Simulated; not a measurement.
# Ta5As4, r2SCAN: a self-consistent calculation at fixed positions

Program: an electronic-structure code (development build), plane waves with its own PAW datasets. The cell matches entry 8104117 of the Crystallography Open Database, at 0.997 times its volume per atom.

## Input

Lengths are in Å, energies in eV and positions fractional. Keys for the starting density, mixing and convergence are left out.

```yaml
crystal:
  lattice:
    - [-4.8930034, 4.8930034, 1.71278841]
    - [4.8930034, -4.8930034, 1.71278841]
    - [4.8930034, 4.8930034, -1.71278841]
  atoms:
    - { symbol: Ta, position: [0.0, 0.0, 0.0] }
    - { symbol: As, position: [0.284, 0.0518, 0.3358] }
    - { symbol: As, position: [0.0518, 0.716, 0.7678] }
    - { symbol: As, position: [0.716, 0.9482, 0.6642] }
    - { symbol: As, position: [0.9482, 0.284, 0.2322] }
    - { symbol: Ta, position: [0.3682, 0.305, 0.6732] }
    - { symbol: Ta, position: [0.305, 0.6318, 0.9368] }
    - { symbol: Ta, position: [0.6318, 0.695, 0.3268] }
    - { symbol: Ta, position: [0.695, 0.3682, 0.0632] }
kpoints:
  mp_grid: { grid: [6, 6, 3], shift: [0.5, 0.5, 0.5] }
magnetization:
  spin_polarized: false
scf:
  occupations: { method: fermi_dirac }
  lower_state_search: "off"
hamiltonian:
  pseudopotentials: { kind: paw }
  xc: r2scan
basis:
  ecutwfc: 500
```

## Result

- Free energy: -69185.2872 eV per cell, -7687.2541 eV per atom (its zero depends on the PAW datasets)
- Energy extrapolated to zero smearing: -69185.2330 eV per cell
- Valence electrons: 125
- k-points at the start of the run: 54
- Spin: not polarised

Electrons near each atom are the smooth valence density's integral over a sphere (radii in Å: Ta 1.40, As 1.40). The spheres may overlap, only waves up to 11 Å⁻¹ are summed, and the values aren't ionic charges.

| Atom | Electrons |
|---|---|
| Ta 1 | 11.44 |
| As 2 | 14.43 |
| As 3 | 14.43 |
| As 4 | 14.43 |
| As 5 | 14.43 |
| Ta 6 | 11.35 |
| Ta 7 | 11.35 |
| Ta 8 | 11.35 |
| Ta 9 | 11.35 |

Long-wave Fourier components of the smooth valence density, as its integral over the cell times exp(-iG·r), in electrons:

| h k l | d, Å | Re | Im |
|---|---|---|---|
| 1 -1 0 | 6.920 | 10.6 | 0.00 |
| 0 0 1 | 6.920 | 10.6 | 0.00 |
| 1 -1 1 | 4.893 | -9.78 | 0.00 |
| 1 -1 -1 | 4.893 | -9.78 | 0.00 |
| 2 -2 0 | 3.460 | -22.0 | 0.00 |
| 0 0 2 | 3.460 | -22.0 | 0.00 |
| 0 1 0 | 3.233 | 8.11 | 0.00 |
| 0 1 -1 | 3.233 | 8.11 | 0.00 |
| 1 0 0 | 3.233 | 8.11 | 0.00 |
| 1 0 -1 | 3.233 | 8.11 | 0.00 |
| 2 -2 -1 | 3.095 | 13.5 | 0.00 |
| 1 -1 2 | 3.095 | 13.5 | 0.00 |
| 1 -1 -2 | 3.095 | -4.50 | 0.00 |
| 2 -2 1 | 3.095 | -4.51 | 0.00 |

This state isn't known to be the ground state.
